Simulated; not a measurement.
# K4Sr2, PBE: a self-consistent calculation at fixed positions

Program: an electronic-structure code (development build), plane waves with its own PAW datasets. The cell is disordered. It was generated, and needn't be a real material.

## Input

Lengths are in Å, energies in eV and positions fractional. Keys for the starting density, mixing and convergence are left out.

```yaml
crystal:
  lattice:
    - [7.073088, -0.978481, -1.989218]
    - [0.947551, 6.277549, -2.220013]
    - [0.398611, -0.432242, 7.610651]
  atoms:
    - { symbol: K, position: [0.901553, 0.568063, 0.009896] }
    - { symbol: K, position: [0.854385, 0.403439, 0.442418] }
    - { symbol: Sr, position: [0.39479, 0.425956, 0.621565] }
    - { symbol: Sr, position: [0.430734, 0.633165, 0.175429] }
    - { symbol: K, position: [0.127699, 0.927415, 0.562654] }
    - { symbol: K, position: [0.666469, 0.965645, 0.756549] }
kpoints:
  mp_grid: { grid: [3, 3, 3], shift: [0.5, 0.0, 0.0] }
magnetization:
  spin_polarized: false
scf:
  occupations: { method: fermi_dirac }
  lower_state_search: "off"
hamiltonian:
  pseudopotentials: { kind: paw }
  xc: pbe
basis:
  ecutwfc: 420
```

## Result

- Free energy: -13237.4932 eV per cell, -2206.2489 eV per atom (its zero depends on the PAW datasets)
- Energy extrapolated to zero smearing: -13237.3796 eV per cell
- Valence electrons: 56
- k-points at the start of the run: 14
- Spin: not polarised

Electrons near each atom are the smooth valence density's integral over a sphere (radii in Å: K 1.40, Sr 1.40). The spheres may overlap, only waves up to 11 Å⁻¹ are summed, and the values aren't ionic charges.

| Atom | Electrons |
|---|---|
| K 1 | 7.84 |
| K 2 | 7.84 |
| Sr 3 | 7.97 |
| Sr 4 | 7.95 |
| K 5 | 7.84 |
| K 6 | 7.84 |

Long-wave Fourier components of the smooth valence density, as its integral over the cell times exp(-iG·r), in electrons:

| h k l | d, Å | Re | Im |
|---|---|---|---|
| 1 0 0 | 7.245 | -1.52 | 3.24 |
| 0 0 1 | 6.952 | -8.57 | 5.88 |
| 0 1 0 | 6.234 | -11.3 | 6.07 |
| 0 1 -1 | 5.808 | -7.48 | -3.05 |
| 1 0 -1 | 5.564 | -0.21 | 7.40 |
| 1 1 -1 | 4.986 | 1.58 | 6.96 |
| 1 1 0 | 4.781 | 3.99 | -1.90 |
| 1 -1 0 | 4.672 | -1.15 | -0.11 |
| 1 0 1 | 4.604 | -3.18 | 3.60 |
| 1 -1 1 | 4.182 | -3.20 | 7.55 |
| 0 1 1 | 3.978 | -1.25 | 17.2 |
| 0 1 -2 | 3.653 | -13.8 | -4.15 |
| 1 -1 -1 | 3.631 | -2.24 | 0.09 |
| 2 0 0 | 3.622 | 2.22 | 9.67 |

This state isn't known to be the ground state.
